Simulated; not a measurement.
# Tb4Ru4As4O4, PBE: a self-consistent calculation at fixed positions

Program: an electronic-structure code (development build), plane waves with its own PAW datasets. The cell is strained, with displaced atoms. It was generated, and needn't be a real material.

## Input

Lengths are in Å, energies in eV and positions fractional. Keys for the starting density, mixing and convergence are left out.

```yaml
crystal:
  lattice:
    - [7.740474, 0.164643, -0.02066]
    - [0.082321, 3.902143, 0.077148]
    - [-0.020712, 0.154683, 7.793297]
  atoms:
    - { symbol: Tb, position: [0.110359, 0.251232, 0.120654] }
    - { symbol: Tb, position: [0.616349, 0.258407, 0.155926] }
    - { symbol: Tb, position: [0.356516, 0.771591, 0.866534] }
    - { symbol: Tb, position: [0.869347, 0.746983, 0.8769] }
    - { symbol: Ru, position: [0.363222, 0.231482, 0.510815] }
    - { symbol: Ru, position: [0.878966, 0.23069, 0.502375] }
    - { symbol: Ru, position: [0.115181, 0.727285, 0.497124] }
    - { symbol: Ru, position: [0.638826, 0.724029, 0.48826] }
    - { symbol: As, position: [0.132188, 0.28197, 0.686758] }
    - { symbol: As, position: [0.629241, 0.219945, 0.666144] }
    - { symbol: As, position: [0.365658, 0.78487, 0.347141] }
    - { symbol: As, position: [0.890389, 0.762174, 0.347346] }
    - { symbol: O, position: [0.409895, 0.251921, 0.990029] }
    - { symbol: O, position: [0.902252, 0.266931, 0.975037] }
    - { symbol: O, position: [0.136415, 0.722304, 0.008874] }
    - { symbol: O, position: [0.600266, 0.716673, 0.987965] }
kpoints:
  mp_grid: { grid: [3, 5, 3], shift: [0.0, 0.5, 0.5] }
magnetization:
  spin_polarized: false
scf:
  occupations: { method: fermi_dirac }
  lower_state_search: "off"
hamiltonian:
  pseudopotentials: { kind: paw }
  xc: pbe
basis:
  ecutwfc: 420
```

## Result

- Free energy: -84975.6525 eV per cell, -5310.9783 eV per atom (its zero depends on the PAW datasets)
- Energy extrapolated to zero smearing: -84974.2486 eV per cell
- Valence electrons: 224
- k-points at the start of the run: 23
- Spin: not polarised

Electrons near each atom are the smooth valence density's integral over a sphere (radii in Å: Tb 1.40, Ru 1.40, As 1.40, O 0.95). The spheres may overlap, only waves up to 11 Å⁻¹ are summed, and the values aren't ionic charges.

| Atom | Electrons |
|---|---|
| Tb 1 | 17.42 |
| Tb 2 | 17.11 |
| Tb 3 | 17.32 |
| Tb 4 | 17.26 |
| Ru 5 | 15.78 |
| Ru 6 | 15.82 |
| Ru 7 | 16.02 |
| Ru 8 | 15.71 |
| As 9 | 14.81 |
| As 10 | 14.69 |
| As 11 | 14.91 |
| As 12 | 15.41 |
| O 13 | 5.75 |
| O 14 | 5.85 |
| O 15 | 5.83 |
| O 16 | 5.73 |

Long-wave Fourier components of the smooth valence density, as its integral over the cell times exp(-iG·r), in electrons:

| h k l | d, Å | Re | Im |
|---|---|---|---|
| 0 0 1 | 7.789 | -18.2 | 2.02 |
| 1 0 0 | 7.735 | 4.35 | -2.38 |
| 1 0 -1 | 5.506 | -2.66 | -3.67 |
| 1 0 1 | 5.470 | 3.04 | -2.20 |
| 0 1 0 | 3.897 | 0.75 | -0.23 |
| 0 0 2 | 3.894 | 39.4 | 7.12 |
| 2 0 0 | 3.868 | 2.03 | -0.71 |
| 0 1 1 | 3.542 | -1.54 | -2.54 |
| 1 1 0 | 3.541 | -3.72 | 1.20 |
| 1 0 -2 | 3.488 | 5.13 | -2.58 |
| 2 0 -1 | 3.473 | 9.43 | 5.13 |
| 1 0 2 | 3.469 | 3.79 | 1.35 |
| 2 0 1 | 3.455 | 2.93 | -9.27 |
| 0 1 -1 | 3.431 | -4.96 | -0.67 |

This state isn't known to be the ground state.
